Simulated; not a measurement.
# LaSi2, BLYP: a self-consistent calculation at fixed positions

Program: an electronic-structure code (development build), plane waves with its own PAW datasets. The cell is a known structure type with other elements put in, then strained and with its atoms displaced. It was generated, and needn't be a real material.

## Input

Lengths are in Å, energies in eV and positions fractional. Keys for the starting density, mixing and convergence are left out.

```yaml
crystal:
  lattice:
    - [3.967039, -0.04968, -0.028329]
    - [-2.026544, 3.419865, 0.024608]
    - [-0.031397, 0.013364, 4.258046]
  atoms:
    - { symbol: La, position: [0.908695, 0.917601, 0.002913] }
    - { symbol: Si, position: [0.314548, 0.687969, 0.459154] }
    - { symbol: Si, position: [0.631992, 0.239483, 0.51198] }
kpoints:
  mp_grid: { grid: [5, 5, 4], shift: [0.0, 0.0, 0.5] }
magnetization:
  spin_polarized: false
scf:
  occupations: { method: fermi_dirac, width: 0.0344 }
  lower_state_search: "off"
hamiltonian:
  pseudopotentials: { kind: paw }
  xc: blyp
basis:
  ecutwfc: 420
```

## Result

- Free energy: -7547.0035 eV per cell, -2515.6678 eV per atom (its zero depends on the PAW datasets)
- Energy extrapolated to zero smearing: -7546.9995 eV per cell
- Valence electrons: 19
- k-points at the start of the run: 50
- Spin: not polarised

Electrons near each atom are the smooth valence density's integral over a sphere (radii in Å: La 1.40, Si 1.40). The spheres may overlap, only waves up to 11 Å⁻¹ are summed, and the values aren't ionic charges.

| Atom | Electrons |
|---|---|
| La 1 | 8.42 |
| Si 2 | 4.06 |
| Si 3 | 4.04 |

Long-wave Fourier components of the smooth valence density, as its integral over the cell times exp(-iG·r), in electrons:

| h k l | d, Å | Re | Im |
|---|---|---|---|
| 0 0 1 | 4.258 | 2.13 | -0.52 |
| 1 -1 0 | 3.462 | 2.58 | 0.45 |
| 0 1 0 | 3.394 | 3.85 | 2.35 |
| 1 0 0 | 3.387 | 2.39 | 2.38 |
| 1 -1 -1 | 2.707 | 4.35 | 0.08 |
| 1 -1 1 | 2.666 | 4.59 | 0.16 |
| 1 0 -1 | 2.663 | 3.77 | 1.85 |
| 0 1 1 | 2.662 | 3.19 | 1.66 |
| 0 1 -1 | 2.646 | 2.56 | 1.58 |
| 1 0 1 | 2.639 | 3.25 | 1.80 |
| 0 0 2 | 2.129 | 1.99 | -0.01 |
| 1 -2 0 | 1.987 | 1.23 | -0.61 |
| 2 -1 0 | 1.983 | 1.19 | 0.80 |
| 1 1 0 | 1.944 | 0.48 | 1.07 |

This state isn't known to be the ground state.
